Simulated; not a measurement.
# VF2, LC-ωPBE: a self-consistent calculation at fixed positions

Program: an electronic-structure code (development build), plane waves with its own PAW datasets. The cell is a known structure type with other elements put in, at an estimated volume. It was generated, and needn't be a real material.

## Input

Lengths are in Å, energies in eV and positions fractional. Keys for the starting density, mixing and convergence are left out.

```yaml
crystal:
  lattice:
    - [0.0, 2.562113, 2.562113]
    - [2.562113, 0.0, 2.562113]
    - [2.562113, 2.562113, 0.0]
  atoms:
    - { symbol: V, position: [0.0, 0.0, 0.0], spin: 2.0 }
    - { symbol: F, position: [0.25, 0.25, 0.25] }
    - { symbol: F, position: [0.75, 0.75, 0.75] }
kpoints:
  mp_grid: { grid: [6, 6, 6], shift: [0, 0, 0] }
magnetization:
  spin_polarized: true
scf:
  occupations: { method: fermi_dirac, width: 0.0203 }
hamiltonian:
  pseudopotentials: { kind: paw }
  xc: lc_wpbe
basis:
  ecutwfc: 420
```

## Result

- Free energy: -4533.9446 eV per cell, -1511.3149 eV per atom (its zero depends on the PAW datasets)
- Energy extrapolated to zero smearing: -4533.9446 eV per cell
- Valence electrons: 27
- k-points at the start of the run: 16
- Spin: collinear
- Total spin moment of the cell: about 3.0 μB

Electrons near each atom are the smooth valence density's integral over a sphere (radii in Å: V 1.40, F 0.96). The spheres may overlap, only waves up to 11 Å⁻¹ are summed, and the values aren't ionic charges. The spin moments are the program's own, from other spheres that don't overlap.

| Atom | Electrons | Spin moment, μB |
|---|---|---|
| V 1 | 11.89 | 2.43 |
| F 2 | 6.78 | 0.04 |
| F 3 | 6.78 | 0.04 |

Long-wave Fourier components of the smooth valence density, as its integral over the cell times exp(-iG·r), in electrons:

| h k l | d, Å | Re | Im |
|---|---|---|---|
| 0 0 1 | 2.958 | 8.30 | 0.00 |
| 0 1 0 | 2.958 | 8.26 | 0.00 |
| 1 0 0 | 2.958 | 8.30 | 0.00 |
| 1 1 1 | 2.958 | 8.30 | 0.00 |
| 0 1 1 | 2.562 | -2.56 | 0.00 |
| 1 0 1 | 2.562 | -2.56 | 0.00 |
| 1 1 0 | 2.562 | -2.56 | 0.00 |
| 0 1 -1 | 1.812 | 12.2 | 0.00 |
| 1 0 -1 | 1.812 | 12.4 | 0.00 |
| 1 1 2 | 1.812 | 12.4 | 0.00 |
| 1 2 1 | 1.812 | 12.2 | 0.00 |
| 1 -1 0 | 1.812 | 12.2 | 0.00 |
| 2 1 1 | 1.812 | 12.4 | 0.00 |
| 0 1 2 | 1.545 | 4.16 | 0.00 |

This state isn't known to be the ground state. A hybrid can settle in a wrong state on a partly filled d or f shell, so these values are doubtful.
